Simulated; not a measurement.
# PrAgMg2, r2SCAN: a self-consistent calculation at fixed positions

Program: an electronic-structure code (development build), plane waves with its own PAW datasets. The cell is a known structure type with other elements put in, then strained and with its atoms displaced. It was generated, and needn't be a real material.

## Input

Lengths are in Å, energies in eV and positions fractional. Keys for the starting density, mixing and convergence are left out.

```yaml
crystal:
  lattice:
    - [0.057166, 3.832232, 3.596012]
    - [3.731671, 0.188884, 3.464294]
    - [3.876973, 3.845817, 0.043581]
  atoms:
    - { symbol: Pr, position: [0.514952, 0.499308, 0.489361] }
    - { symbol: Ag, position: [0.961729, 0.029303, 0.020634] }
    - { symbol: Mg, position: [0.26903, 0.194197, 0.264947] }
    - { symbol: Mg, position: [0.768998, 0.681694, 0.814174] }
kpoints:
  mp_grid: { grid: [4, 5, 4], shift: [0.5, 0.0, 0.5] }
magnetization:
  spin_polarized: false
scf:
  occupations: { method: cold, width: 0.0338 }
hamiltonian:
  pseudopotentials: { kind: paw }
  xc: r2scan
basis:
  ecutwfc: 500
```

## Result

- Free energy: -18403.4015 eV per cell, -4600.8504 eV per atom (its zero depends on the PAW datasets)
- Energy extrapolated to zero smearing: -18403.4002 eV per cell
- Valence electrons: 52
- k-points at the start of the run: 40
- Spin: not polarised

Electrons near each atom are the smooth valence density's integral over a sphere (radii in Å: Pr 1.40, Ag 1.40, Mg 1.40). The spheres may overlap, only waves up to 11 Å⁻¹ are summed, and the values aren't ionic charges.

| Atom | Electrons |
|---|---|
| Pr 1 | 10.44 |
| Ag 2 | 18.00 |
| Mg 3 | 8.92 |
| Mg 4 | 8.95 |

Long-wave Fourier components of the smooth valence density, as its integral over the cell times exp(-iG·r), in electrons:

| h k l | d, Å | Re | Im |
|---|---|---|---|
| 1 1 1 | 4.343 | 5.29 | -1.00 |
| 0 0 1 | 4.272 | 9.58 | -3.18 |
| 1 0 0 | 4.268 | 6.84 | 4.44 |
| 0 1 0 | 4.060 | 6.49 | -3.03 |
| 0 1 1 | 3.771 | 5.80 | -6.17 |
| 1 0 1 | 3.737 | 7.32 | 6.96 |
| 1 1 0 | 3.505 | 6.09 | -3.88 |
| 1 1 2 | 2.730 | 28.9 | -5.07 |
| 2 1 1 | 2.622 | 28.7 | 0.07 |
| 1 0 -1 | 2.601 | 27.7 | 5.02 |
| 1 -1 0 | 2.584 | 25.9 | -2.22 |
| 1 2 1 | 2.534 | 26.7 | 2.33 |
| 0 1 -1 | 2.496 | 25.0 | 6.69 |
| 2 1 2 | 2.303 | 9.41 | -0.57 |

This state isn't known to be the ground state.
